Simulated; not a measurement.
# CoAlF5, r2SCAN +U: a self-consistent calculation at fixed positions

Program: an electronic-structure code (development build), plane waves with its own PAW datasets. The cell is a known structure type with other elements put in, then strained and with its atoms displaced. It was generated, and needn't be a real material.

## Input

Lengths are in Å, energies in eV and positions fractional. Keys for the starting density, mixing and convergence are left out.

```yaml
crystal:
  lattice:
    - [-0.002728, -0.005553, 3.599206]
    - [3.746759, -3.080343, 1.801596]
    - [3.808907, 3.151506, -1.807293]
  atoms:
    - { symbol: Co, position: [0.004987, 0.001128, 0.001454] }
    - { symbol: Al, position: [0.99924, 0.5007, 0.502985] }
    - { symbol: F, position: [0.004961, 0.74248, 0.749398] }
    - { symbol: F, position: [0.002581, 0.252272, 0.259853] }
    - { symbol: F, position: [0.505319, 0.496956, 0.502417] }
    - { symbol: F, position: [0.719099, 0.786296, 0.210536] }
    - { symbol: F, position: [0.278774, 0.218462, 0.786985] }
kpoints:
  mp_grid: { grid: [6, 4, 4], shift: [0.5, 0.0, 0.5] }
magnetization:
  spin_polarized: true
scf:
  occupations: { method: fermi_dirac }
hamiltonian:
  pseudopotentials: { kind: paw }
  xc: r2scan
  hubbard:
    projectors: all-electron-ortho-atomic
    sites: [{ species: Co, l: d, u: 5.24, j: 0.7 }]
basis:
  ecutwfc: 500
```

## Result

- Free energy: -9727.8860 eV per cell, -1389.6980 eV per atom (its zero depends on the PAW datasets)
- Energy extrapolated to zero smearing: -9727.8860 eV per cell
- Valence electrons: 55
- k-points at the start of the run: 48
- Spin: collinear
- Total spin moment of the cell: about 3.0 μB

Electrons near each atom are the smooth valence density's integral over a sphere (radii in Å: Co 1.39, Al 1.40, F 0.96). The spheres may overlap, only waves up to 11 Å⁻¹ are summed, and the values aren't ionic charges. The spin moments are the program's own, from other spheres that don't overlap.

| Atom | Electrons | Spin moment, μB |
|---|---|---|
| Co 1 | 16.07 | 2.62 |
| Al 2 | 4.57 | 0.00 |
| F 3 | 6.80 | 0.02 |
| F 4 | 6.80 | 0.02 |
| F 5 | 6.86 | 0.00 |
| F 6 | 6.80 | 0.03 |
| F 7 | 6.81 | 0.03 |

Eigenvalues of the Hubbard occupation matrices (spin up; spin down):

- Co 1 3d: 0.99 1.00 1.00 1.00 1.00; 0.03 0.04 0.07 1.00 1.00

Long-wave Fourier components of the smooth valence density, as its integral over the cell times exp(-iG·r), in electrons:

| h k l | d, Å | Re | Im |
|---|---|---|---|
| 0 0 1 | 4.850 | 9.44 | 0.02 |
| 0 1 0 | 4.760 | 9.12 | -0.27 |
| 0 1 1 | 3.777 | 20.2 | -0.15 |
| 1 0 -1 | 3.251 | 6.06 | -0.40 |
| 1 1 0 | 3.247 | 6.24 | -0.48 |
| 1 1 -1 | 3.120 | 15.6 | -0.06 |
| 0 1 -1 | 3.113 | 19.7 | 0.97 |
| 1 0 0 | 3.112 | 16.5 | -0.48 |
| 0 0 2 | 2.425 | -2.21 | 0.07 |
| 1 0 -2 | 2.418 | -6.05 | -0.42 |
| 1 1 1 | 2.412 | -5.32 | -0.04 |
| 1 2 0 | 2.393 | -5.48 | -0.55 |
| 1 -1 -1 | 2.392 | -4.72 | 0.10 |
| 0 2 0 | 2.380 | -2.37 | -0.02 |

This state isn't known to be the ground state.
